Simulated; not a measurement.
# O2La2In2, PBE: a self-consistent calculation at fixed positions

Program: an electronic-structure code (development build), plane waves with its own PAW datasets. The cell is a known structure type with other elements put in, at an estimated volume. It was generated, and needn't be a real material.

## Input

Lengths are in Å, energies in eV and positions fractional. Keys for the starting density, mixing and convergence are left out.

```yaml
crystal:
  lattice:
    - [4.10825, 0.0, 0.0]
    - [0.0, 4.10825, 0.0]
    - [0.0, 0.0, 7.3018]
  atoms:
    - { symbol: O, position: [0.0, 0.0, 0.0] }
    - { symbol: O, position: [0.5, 0.5, 0.0] }
    - { symbol: La, position: [0.5, 0.0, 0.1622] }
    - { symbol: La, position: [0.0, 0.5, 0.8378] }
    - { symbol: In, position: [0.5, 0.0, 0.6349] }
    - { symbol: In, position: [0.0, 0.5, 0.3651] }
kpoints:
  mp_grid: { grid: [5, 5, 3], shift: [0.0, 0.0, 0.0] }
magnetization:
  spin_polarized: false
scf:
  occupations: { method: fermi_dirac }
  lower_state_search: "off"
hamiltonian:
  pseudopotentials: { kind: paw }
  xc: pbe
basis:
  ecutwfc: 420
```

## Result

- Free energy: -24836.6154 eV per cell, -4139.4359 eV per atom (its zero depends on the PAW datasets)
- Energy extrapolated to zero smearing: -24836.5783 eV per cell
- Valence electrons: 60
- k-points at the start of the run: 12
- Spin: not polarised

Electrons near each atom are the smooth valence density's integral over a sphere (radii in Å: O 0.95, La 1.40, In 1.40). The spheres may overlap, only waves up to 11 Å⁻¹ are summed, and the values aren't ionic charges.

| Atom | Electrons |
|---|---|
| O 1 | 5.70 |
| O 2 | 5.70 |
| La 3 | 8.37 |
| La 4 | 8.37 |
| In 5 | 11.49 |
| In 6 | 11.49 |

Long-wave Fourier components of the smooth valence density, as its integral over the cell times exp(-iG·r), in electrons:

| h k l | d, Å | Re | Im |
|---|---|---|---|
| 0 0 1 | 7.302 | 5.55 | 0.00 |
| 0 0 2 | 3.651 | 3.04 | 0.00 |
| 0 1 1 | 3.580 | 0.00 | 4.10 |
| 0 1 -1 | 3.580 | 0.00 | -4.10 |
| 1 0 1 | 3.580 | 0.00 | -4.10 |
| 1 0 -1 | 3.580 | 0.00 | 4.10 |
| 1 1 0 | 2.905 | -13.3 | 0.00 |
| 1 -1 0 | 2.905 | -13.3 | 0.00 |
| 0 1 2 | 2.729 | 0.00 | -19.8 |
| 0 1 -2 | 2.729 | 0.00 | 19.8 |
| 1 0 2 | 2.729 | 0.00 | 19.8 |
| 1 0 -2 | 2.729 | 0.00 | -19.8 |
| 1 1 1 | 2.699 | 13.8 | 0.00 |
| 1 1 -1 | 2.699 | 13.8 | 0.00 |

This state isn't known to be the ground state.
